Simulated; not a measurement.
# C5H8Cl4F4, a composed functional: a self-consistent calculation at fixed positions

Program: an electronic-structure code (development build), plane waves with its own PAW datasets. The cell is a crystal's, with a point defect. It was generated, and needn't be a real material.

## Input

Lengths are in Å, energies in eV and positions fractional. Keys for the starting density, mixing and convergence are left out.

```yaml
crystal:
  lattice:
    - [7.210695, 0.156942, -0.104336]
    - [0.192372, 8.580657, 0.017803]
    - [-1.744744, -0.026139, 4.713917]
  atoms:
    - { symbol: C, position: [0.188609, 0.432493, 0.347851] }
    - { symbol: C, position: [0.189859, 0.930313, 0.353072] }
    - { symbol: C, position: [0.805226, 0.179324, 0.6442] }
    - { symbol: C, position: [0.807711, 0.676531, 0.648765] }
    - { symbol: H, position: [0.150385, 0.302179, 0.291737] }
    - { symbol: H, position: [0.149034, 0.805588, 0.297534] }
    - { symbol: H, position: [0.848434, 0.050214, 0.705219] }
    - { symbol: H, position: [0.854252, 0.554296, 0.711852] }
    - { symbol: H, position: [0.267942, 0.44455, 0.576138] }
    - { symbol: H, position: [0.264219, 0.94451, 0.579311] }
    - { symbol: H, position: [0.735857, 0.196527, 0.424383] }
    - { symbol: H, position: [0.737275, 0.695331, 0.428869] }
    - { symbol: Cl, position: [0.36885, 0.495871, 0.168515] }
    - { symbol: Cl, position: [0.366009, 0.995417, 0.169749] }
    - { symbol: Cl, position: [0.630762, 0.244599, 0.830057] }
    - { symbol: Cl, position: [0.634508, 0.743701, 0.82862] }
    - { symbol: F, position: [0.01276, 0.021429, 0.262886] }
    - { symbol: F, position: [0.014827, 0.521999, 0.25506] }
    - { symbol: F, position: [0.984144, 0.272835, 0.740039] }
    - { symbol: F, position: [0.983541, 0.770561, 0.732992] }
    - { symbol: C, position: [0.275532, 0.687108, 0.779335] }
kpoints:
  mp_grid: { grid: [3, 2, 4], shift: [0.5, 0.5, 0.5] }
magnetization:
  spin_polarized: false
scf:
  occupations: { method: fermi_dirac }
  lower_state_search: "off"
hamiltonian:
  pseudopotentials: { kind: paw }
  xc:
    exchange: { pbe: { weight: 1.0, kappa: 0.657, mu: 0.1943 } }
    correlation: pbe
total_charge: 1
basis:
  ecutwfc: 420
```

## Result

- Free energy: -8877.6066 eV per cell, -422.7432 eV per atom (its zero depends on the PAW datasets)
- Energy extrapolated to zero smearing: -8877.5250 eV per cell
- Valence electrons: 83
- k-points at the start of the run: 12
- Spin: not polarised

Electrons near each atom are the smooth valence density's integral over a sphere (radii in Å: C 1.06, H 0.66, Cl 1.28, F 0.96). The spheres may overlap, only waves up to 11 Å⁻¹ are summed, and the values aren't ionic charges.

| Atom | Electrons |
|---|---|
| C 1 | 4.48 |
| C 2 | 4.47 |
| C 3 | 4.29 |
| C 4 | 4.40 |
| H 5 | 0.76 |
| H 6 | 0.82 |
| H 7 | 0.79 |
| H 8 | 0.84 |
| H 9 | 0.87 |
| H 10 | 0.89 |
| H 11 | 0.93 |
| H 12 | 0.92 |
| Cl 13 | 6.10 |
| Cl 14 | 6.13 |
| Cl 15 | 6.20 |
| Cl 16 | 6.18 |
| F 17 | 6.77 |
| F 18 | 6.79 |
| F 19 | 6.71 |
| F 20 | 6.70 |
| C 21 | 2.82 |

Long-wave Fourier components of the smooth valence density, as its integral over the cell times exp(-iG·r), in electrons:

| h k l | d, Å | Re | Im |
|---|---|---|---|
| 0 1 0 | 8.574 | -1.44 | 3.25 |
| 1 0 0 | 6.721 | 16.4 | -3.03 |
| 1 1 0 | 5.404 | 3.04 | 0.74 |
| 1 -1 0 | 5.183 | -2.80 | 1.38 |
| 1 0 -1 | 4.727 | 11.7 | -0.01 |
| 0 0 1 | 4.688 | -2.22 | 2.94 |
| 0 2 0 | 4.287 | -1.79 | -2.27 |
| 1 1 -1 | 4.184 | 0.68 | -2.47 |
| 0 1 1 | 4.122 | -2.91 | -1.08 |
| 0 1 -1 | 4.104 | 1.70 | 1.37 |
| 1 -1 -1 | 4.097 | 0.60 | 2.64 |
| 1 2 0 | 3.687 | 9.87 | -19.2 |
| 1 -2 0 | 3.546 | -8.66 | -19.4 |
| 2 0 -1 | 3.366 | 2.85 | 2.48 |

This state isn't known to be the ground state.
